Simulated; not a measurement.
# Br12V4, a composed functional: a self-consistent calculation at fixed positions

Program: an electronic-structure code (development build), plane waves with its own PAW datasets. The cell is a known structure type with other elements put in, at an estimated volume. It was generated, and needn't be a real material.

## Input

Lengths are in Å, energies in eV and positions fractional. Keys for the starting density, mixing and convergence are left out.

```yaml
crystal:
  lattice:
    - [3.172692, 5.091872, 0.0]
    - [3.172692, -5.091872, 0.0]
    - [0.215619, 0.0, -12.352683]
  atoms:
    - { symbol: Br, position: [0.982, 0.648, 0.613] }
    - { symbol: Br, position: [0.352, 0.018, 0.887] }
    - { symbol: Br, position: [0.018, 0.352, 0.387] }
    - { symbol: Br, position: [0.648, 0.982, 0.113] }
    - { symbol: V, position: [0.025, 0.975, 0.75] }
    - { symbol: V, position: [0.975, 0.025, 0.25] }
    - { symbol: Br, position: [0.687, 0.013, 0.637] }
    - { symbol: Br, position: [0.987, 0.313, 0.863] }
    - { symbol: Br, position: [0.313, 0.987, 0.363] }
    - { symbol: Br, position: [0.013, 0.687, 0.137] }
    - { symbol: V, position: [0.309, 0.691, 0.75] }
    - { symbol: V, position: [0.691, 0.309, 0.25] }
    - { symbol: Br, position: [0.347, 0.353, 0.637] }
    - { symbol: Br, position: [0.647, 0.653, 0.863] }
    - { symbol: Br, position: [0.653, 0.647, 0.363] }
    - { symbol: Br, position: [0.353, 0.347, 0.137] }
kpoints:
  mp_grid: { grid: [4, 4, 2], shift: [0.0, 0.0, 0.5] }
magnetization:
  spin_polarized: false
scf:
  occupations: { method: fermi_dirac, width: 0.0104 }
  lower_state_search: "off"
hamiltonian:
  pseudopotentials: { kind: paw }
  xc: { exchange: { pbe: 0.53, rpw86: 0.47 }, correlation: pbe }
basis:
  ecutwfc: 420
```

## Result

- Free energy: -45295.2203 eV per cell, -2830.9513 eV per atom (its zero depends on the PAW datasets)
- Energy extrapolated to zero smearing: -45295.2158 eV per cell
- Valence electrons: 136
- k-points at the start of the run: 10
- Spin: not polarised

Electrons near each atom are the smooth valence density's integral over a sphere (radii in Å: Br 1.40, V 1.40). The spheres may overlap, only waves up to 11 Å⁻¹ are summed, and the values aren't ionic charges.

| Atom | Electrons |
|---|---|
| Br 1 | 6.08 |
| Br 2 | 6.08 |
| Br 3 | 6.08 |
| Br 4 | 6.08 |
| V 5 | 12.00 |
| V 6 | 12.00 |
| Br 7 | 6.08 |
| Br 8 | 6.08 |
| Br 9 | 6.08 |
| Br 10 | 6.08 |
| V 11 | 12.00 |
| V 12 | 12.00 |
| Br 13 | 6.08 |
| Br 14 | 6.08 |
| Br 15 | 6.08 |
| Br 16 | 6.08 |

Long-wave Fourier components of the smooth valence density, as its integral over the cell times exp(-iG·r), in electrons:

| h k l | d, Å | Re | Im |
|---|---|---|---|
| 0 0 2 | 6.176 | -49.0 | 0.00 |
| 1 0 0 | 5.385 | 11.9 | 0.00 |
| 0 1 0 | 5.385 | 11.9 | 0.00 |
| 1 -1 0 | 5.092 | 5.33 | 0.00 |
| 1 0 1 | 4.963 | 17.0 | 0.00 |
| 0 1 1 | 4.963 | -17.0 | 0.00 |
| 0 1 -1 | 4.910 | 23.3 | 0.00 |
| 1 0 -1 | 4.910 | -23.3 | 0.00 |
| 1 -1 1 | 4.708 | -10.3 | 0.00 |
| 1 -1 -1 | 4.708 | 10.3 | 0.00 |
| 1 0 2 | 4.089 | -9.88 | 0.00 |
| 0 1 2 | 4.089 | -9.88 | 0.00 |
| 0 1 -2 | 4.029 | -12.1 | 0.00 |
| 1 0 -2 | 4.029 | -12.1 | 0.00 |

This state isn't known to be the ground state.
